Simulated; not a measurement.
# La4Ir4Si3, PBE: a self-consistent calculation at fixed positions

Program: an electronic-structure code (development build), plane waves with its own PAW datasets. The cell is a crystal's, with a point defect. It was generated, and needn't be a real material.

## Input

Lengths are in Å, energies in eV and positions fractional. Keys for the starting density, mixing and convergence are left out.

```yaml
crystal:
  lattice:
    - [6.374405, 0.03712, -0.00048]
    - [0.03712, 6.387146, -0.026561]
    - [-0.00048, -0.026561, 6.390777]
  atoms:
    - { symbol: La, position: [0.147448, 0.128349, 0.098957] }
    - { symbol: La, position: [0.37568, 0.865067, 0.615155] }
    - { symbol: La, position: [0.667856, 0.375318, 0.829358] }
    - { symbol: La, position: [0.883026, 0.621842, 0.358732] }
    - { symbol: Ir, position: [0.456598, 0.403145, 0.398098] }
    - { symbol: Ir, position: [0.095251, 0.600284, 0.88372] }
    - { symbol: Ir, position: [0.967012, 0.076088, 0.570391] }
    - { symbol: Ir, position: [0.590999, 0.960579, 0.087714] }
    - { symbol: Si, position: [0.852784, 0.859067, 0.829979] }
    - { symbol: Si, position: [0.714249, 0.121727, 0.31882] }
    - { symbol: Si, position: [0.356147, 0.640377, 0.18174] }
kpoints:
  mp_grid: { grid: [3, 3, 3], shift: [0.5, 0.0, 0.5] }
magnetization:
  spin_polarized: false
scf:
  occupations: { method: fermi_dirac }
  lower_state_search: "off"
hamiltonian:
  pseudopotentials: { kind: paw }
  xc: pbe
basis:
  ecutwfc: 420
```

## Result

- Free energy: -74655.3493 eV per cell, -6786.8499 eV per atom (its zero depends on the PAW datasets)
- Energy extrapolated to zero smearing: -74655.2285 eV per cell
- Valence electrons: 124
- k-points at the start of the run: 14
- Spin: not polarised

Electrons near each atom are the smooth valence density's integral over a sphere (radii in Å: La 1.40, Ir 1.40, Si 1.40). The spheres may overlap, only waves up to 11 Å⁻¹ are summed, and the values aren't ionic charges.

| Atom | Electrons |
|---|---|
| La 1 | 8.21 |
| La 2 | 8.24 |
| La 3 | 8.20 |
| La 4 | 8.17 |
| Ir 5 | 16.10 |
| Ir 6 | 15.98 |
| Ir 7 | 16.11 |
| Ir 8 | 16.38 |
| Si 9 | 3.91 |
| Si 10 | 4.69 |
| Si 11 | 3.78 |

Long-wave Fourier components of the smooth valence density, as its integral over the cell times exp(-iG·r), in electrons:

| h k l | d, Å | Re | Im |
|---|---|---|---|
| 0 0 1 | 6.391 | -0.99 | -1.72 |
| 0 1 0 | 6.387 | 5.00 | -0.22 |
| 1 0 0 | 6.374 | 0.49 | 2.01 |
| 1 1 0 | 4.538 | 6.36 | 13.0 |
| 0 1 -1 | 4.536 | 7.01 | 11.2 |
| 1 0 -1 | 4.513 | -3.04 | -18.0 |
| 1 0 1 | 4.513 | 2.22 | 16.7 |
| 0 1 1 | 4.499 | -3.51 | 8.19 |
| 1 -1 0 | 4.486 | -1.88 | 3.55 |
| 1 1 -1 | 3.711 | -27.2 | -4.03 |
| 1 1 1 | 3.690 | -20.8 | 16.6 |
| 1 -1 1 | 3.682 | -22.5 | -7.06 |
| 1 -1 -1 | 3.662 | -25.2 | 14.7 |
| 0 0 2 | 3.195 | 12.0 | 3.57 |

This state isn't known to be the ground state.
